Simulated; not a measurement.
# Ge4Se4, PBE with spin-orbit coupling: a self-consistent calculation at fixed positions

Program: an electronic-structure code (development build), plane waves with its own PAW datasets. The cell matches entry 9008783 of the Crystallography Open Database, at 1.039 times its volume per atom.

## Input

Lengths are in Å, energies in eV and positions fractional. Keys for the starting density, mixing and convergence are left out.

```yaml
crystal:
  lattice:
    - [4.456292, 0.0, 0.0]
    - [0.0, 10.958427, 0.0]
    - [0.0, 0.0, 3.899255]
  atoms:
    - { symbol: Ge, position: [0.111, 0.121, 0.25] }
    - { symbol: Ge, position: [0.889, 0.879, 0.75] }
    - { symbol: Ge, position: [0.611, 0.379, 0.75] }
    - { symbol: Ge, position: [0.389, 0.621, 0.25] }
    - { symbol: Se, position: [0.5, 0.854, 0.25] }
    - { symbol: Se, position: [0.5, 0.146, 0.75] }
    - { symbol: Se, position: [0.0, 0.646, 0.75] }
    - { symbol: Se, position: [0.0, 0.354, 0.25] }
kpoints:
  mp_grid: { grid: [4, 2, 5], shift: [0.5, 0.5, 0.0] }
magnetization:
  noncollinear: true
  spin_orbit: true
scf:
  occupations: { method: fermi_dirac, width: 0.0413 }
hamiltonian:
  pseudopotentials: { kind: paw_fr }
  xc: pbe
basis:
  ecutwfc: 420
```

## Result

- Free energy: -39059.1183 eV per cell, -4882.3898 eV per atom (its zero depends on the PAW datasets)
- Energy extrapolated to zero smearing: -39059.1183 eV per cell
- Valence electrons: 120
- k-points at the start of the run: 6
- Spin: spinor wavefunctions, with every site's spin moment under 0.01 μB

Electrons near each atom are the smooth valence density's integral over a sphere (radii in Å: Ge 1.40, Se 1.40). The spheres may overlap, only waves up to 11 Å⁻¹ are summed, and the values aren't ionic charges.

| Atom | Electrons |
|---|---|
| Ge 1 | 12.57 |
| Ge 2 | 12.57 |
| Ge 3 | 12.57 |
| Ge 4 | 12.57 |
| Se 5 | 14.99 |
| Se 6 | 14.99 |
| Se 7 | 14.99 |
| Se 8 | 14.99 |

Long-wave Fourier components of the smooth valence density, as its integral over the cell times exp(-iG·r), in electrons:

| h k l | d, Å | Re | Im |
|---|---|---|---|
| 0 2 0 | 5.479 | -12.1 | 0.00 |
| 1 1 0 | 4.128 | -6.40 | 0.00 |
| 1 -1 0 | 4.128 | -6.40 | 0.00 |
| 1 2 0 | 3.457 | -26.4 | 0.00 |
| 1 -2 0 | 3.457 | 26.4 | 0.00 |
| 0 2 1 | 3.177 | 4.02 | 0.00 |
| 0 2 -1 | 3.177 | -4.02 | 0.00 |
| 1 0 1 | 2.934 | -24.2 | 0.00 |
| 1 0 -1 | 2.934 | 24.2 | 0.00 |
| 1 1 1 | 2.835 | -52.9 | 0.00 |
| 1 1 -1 | 2.835 | 52.9 | 0.00 |
| 1 -1 1 | 2.835 | 52.9 | 0.00 |
| 1 -1 -1 | 2.835 | -52.9 | 0.00 |
| 1 3 0 | 2.825 | 20.3 | 0.00 |

This state isn't known to be the ground state.
